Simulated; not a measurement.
# Ca2Ru2Cr2O2, PBE +U with spin-orbit coupling: a self-consistent calculation at fixed positions

Program: an electronic-structure code (development build), plane waves with its own PAW datasets. The cell is a known structure type with other elements put in, then strained and with its atoms displaced. It was generated, and needn't be a real material.

## Input

Lengths are in Å, energies in eV and positions fractional. Keys for the starting density, mixing and convergence are left out.

```yaml
crystal:
  lattice:
    - [3.688472, 0.035392, 0.049273]
    - [0.035392, 3.793196, -0.105272]
    - [0.098794, -0.211072, 7.590895]
  atoms:
    - { symbol: Ca, position: [0.26247, 0.289761, 0.14556] }
    - { symbol: Ca, position: [0.740288, 0.719636, 0.884509] }
    - { symbol: Ru, position: [0.720109, 0.219124, 0.504752], spin: 2, spin_axis: [0.01301, -0.02779, 0.99953] }
    - { symbol: Ru, position: [0.256929, 0.772582, 0.500136], spin: -2, spin_axis: [0.01301, -0.02779, 0.99953] }
    - { symbol: Cr, position: [0.216988, 0.24818, 0.664631], spin: 3, spin_axis: [0.01301, -0.02779, 0.99953] }
    - { symbol: Cr, position: [0.733356, 0.761794, 0.32237], spin: -3, spin_axis: [0.01301, -0.02779, 0.99953] }
    - { symbol: O, position: [0.808024, 0.282958, 0.007784] }
    - { symbol: O, position: [0.295793, 0.727514, 0.023392] }
kpoints:
  mp_grid: { grid: [5, 5, 3], shift: [0.0, 0.0, 0.0] }
magnetization:
  noncollinear: true
  spin_orbit: true
scf:
  occupations: { method: methfessel_paxton, width: 0.0248 }
hamiltonian:
  pseudopotentials: { kind: paw_fr }
  xc: pbe
  hubbard:
    projectors: all-electron-ortho-atomic
    sites: [{ species: Cr, l: d, u_eff: 4.5 }]
basis:
  ecutwfc: 420
```

## Result

- Free energy: -23273.8388 eV per cell, -2909.2298 eV per atom (its zero depends on the PAW datasets)
- Energy extrapolated to zero smearing: -23273.8387 eV per cell
- Valence electrons: 92
- k-points at the start of the run: 75
- Spin: spinor wavefunctions
- Total spin moment of the cell: about (5.5, 0.6, -2.3) μB

Electrons near each atom are the smooth valence density's integral over a sphere (radii in Å: Ca 1.40, Ru 1.40, Cr 1.40, O 0.95). The spheres may overlap, only waves up to 11 Å⁻¹ are summed, and the values aren't ionic charges. The spin moments are the program's own, under a smooth weight round each atom that overlaps its neighbours', so an atom can show some of a neighbour's spin and they needn't add up to the total.

| Atom | Electrons | Spin moment (x, y, z), μB |
|---|---|---|
| Ca 1 | 9.37 | 0.04, 0.00, -0.02 |
| Ca 2 | 9.37 | 0.04, 0.00, -0.01 |
| Ru 3 | 16.02 | -0.42, -0.04, 0.18 |
| Ru 4 | 16.00 | -0.43, -0.04, 0.18 |
| Cr 5 | 14.35 | 2.77, 0.28, -1.17 |
| Cr 6 | 14.11 | 2.92, 0.29, -1.23 |
| O 7 | 5.75 | -0.01, 0.00, 0.01 |
| O 8 | 5.77 | -0.01, 0.00, 0.01 |

Eigenvalues of the Hubbard occupation matrices (spin and orbital together):

- Cr 5 3d: 0.10 0.11 0.12 0.13 0.19 0.79 0.82 0.87 0.91 0.93
- Cr 6 3d: 0.08 0.09 0.11 0.12 0.16 0.81 0.85 0.88 0.93 0.94

Long-wave Fourier components of the smooth valence density, as its integral over the cell times exp(-iG·r), in electrons:

| h k l | d, Å | Re | Im |
|---|---|---|---|
| 0 0 1 | 7.580 | -18.0 | -2.35 |
| 0 0 2 | 3.790 | 20.8 | -3.49 |
| 0 1 0 | 3.788 | 0.09 | 0.22 |
| 1 0 0 | 3.687 | -2.13 | -0.14 |
| 0 1 -1 | 3.467 | -17.2 | 1.47 |
| 1 0 1 | 3.352 | 9.14 | 4.53 |
| 0 1 1 | 3.315 | 2.01 | 1.61 |
| 1 0 -1 | 3.281 | -5.81 | -1.31 |
| 0 1 -2 | 2.757 | 26.1 | -0.15 |
| 1 0 2 | 2.679 | -26.8 | -1.35 |
| 1 1 0 | 2.669 | -2.81 | -3.03 |
| 1 -1 0 | 2.616 | 2.09 | 4.98 |
| 1 0 -2 | 2.608 | 22.5 | 2.41 |
| 0 1 2 | 2.607 | -22.5 | 1.47 |

This state isn't known to be the ground state.
